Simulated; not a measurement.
# P4Nb4Zr4, a composed functional: a self-consistent calculation at fixed positions

Program: an electronic-structure code (development build), plane waves with its own PAW datasets. The cell is strained, with displaced atoms. It was generated, and needn't be a real material.

## Input

Lengths are in Å, energies in eV and positions fractional. Keys for the starting density, mixing and convergence are left out.

```yaml
crystal:
  lattice:
    - [6.79128, 0.076839, -0.033174]
    - [0.039843, 3.605818, -0.008389]
    - [-0.040164, -0.019588, 8.295362]
  atoms:
    - { symbol: P, position: [0.260462, 0.252461, 0.640542] }
    - { symbol: P, position: [0.239534, 0.760361, 0.141965] }
    - { symbol: P, position: [0.759869, 0.245101, 0.862918] }
    - { symbol: P, position: [0.73996, 0.747613, 0.360841] }
    - { symbol: Nb, position: [0.138112, 0.249264, 0.94175] }
    - { symbol: Nb, position: [0.359944, 0.747732, 0.438131] }
    - { symbol: Nb, position: [0.634247, 0.238649, 0.562403] }
    - { symbol: Nb, position: [0.859919, 0.759752, 0.061571] }
    - { symbol: Zr, position: [0.042249, 0.253434, 0.335556] }
    - { symbol: Zr, position: [0.459597, 0.750978, 0.835752] }
    - { symbol: Zr, position: [0.536596, 0.248199, 0.164968] }
    - { symbol: Zr, position: [0.964058, 0.746982, 0.661905] }
kpoints:
  mp_grid: { grid: [3, 5, 2], shift: [0.0, 0.0, 0.0] }
magnetization:
  spin_polarized: false
scf:
  occupations: { method: fermi_dirac }
  lower_state_search: "off"
hamiltonian:
  pseudopotentials: { kind: paw }
  xc:
    exchange: { pbe: { weight: 1.0, kappa: 0.895, mu: 0.1809 } }
    correlation: pbe
basis:
  ecutwfc: 420
```

## Result

- Free energy: -37762.6645 eV per cell, -3146.8887 eV per atom (its zero depends on the PAW datasets)
- Energy extrapolated to zero smearing: -37762.5685 eV per cell
- Valence electrons: 120
- k-points at the start of the run: 16
- Spin: not polarised

Electrons near each atom are the smooth valence density's integral over a sphere (radii in Å: P 1.39, Nb 1.40, Zr 1.40). The spheres may overlap, only waves up to 11 Å⁻¹ are summed, and the values aren't ionic charges.

| Atom | Electrons |
|---|---|
| P 1 | 4.99 |
| P 2 | 5.01 |
| P 3 | 4.97 |
| P 4 | 4.95 |
| Nb 5 | 11.60 |
| Nb 6 | 11.62 |
| Nb 7 | 11.59 |
| Nb 8 | 11.60 |
| Zr 9 | 10.16 |
| Zr 10 | 10.14 |
| Zr 11 | 10.15 |
| Zr 12 | 10.13 |

Long-wave Fourier components of the smooth valence density, as its integral over the cell times exp(-iG·r), in electrons:

| h k l | d, Å | Re | Im |
|---|---|---|---|
| 0 0 1 | 8.295 | -0.03 | -0.37 |
| 1 0 0 | 6.790 | -0.24 | -0.82 |
| 1 0 -1 | 5.279 | 6.98 | 0.53 |
| 1 0 1 | 5.229 | 6.61 | 0.17 |
| 0 0 2 | 4.147 | 8.97 | -0.36 |
| 0 1 0 | 3.605 | 1.02 | 0.00 |
| 1 0 -2 | 3.555 | -13.4 | 0.21 |
| 1 0 2 | 3.524 | 14.0 | 0.06 |
| 2 0 0 | 3.395 | 9.96 | -0.32 |
| 0 1 -1 | 3.312 | 5.19 | -0.24 |
| 0 1 1 | 3.301 | -4.30 | -0.23 |
| 1 1 0 | 3.214 | -0.49 | 0.97 |
| 1 -1 0 | 3.155 | -0.15 | 0.52 |
| 2 0 -1 | 3.153 | -0.14 | -0.02 |

This state isn't known to be the ground state.
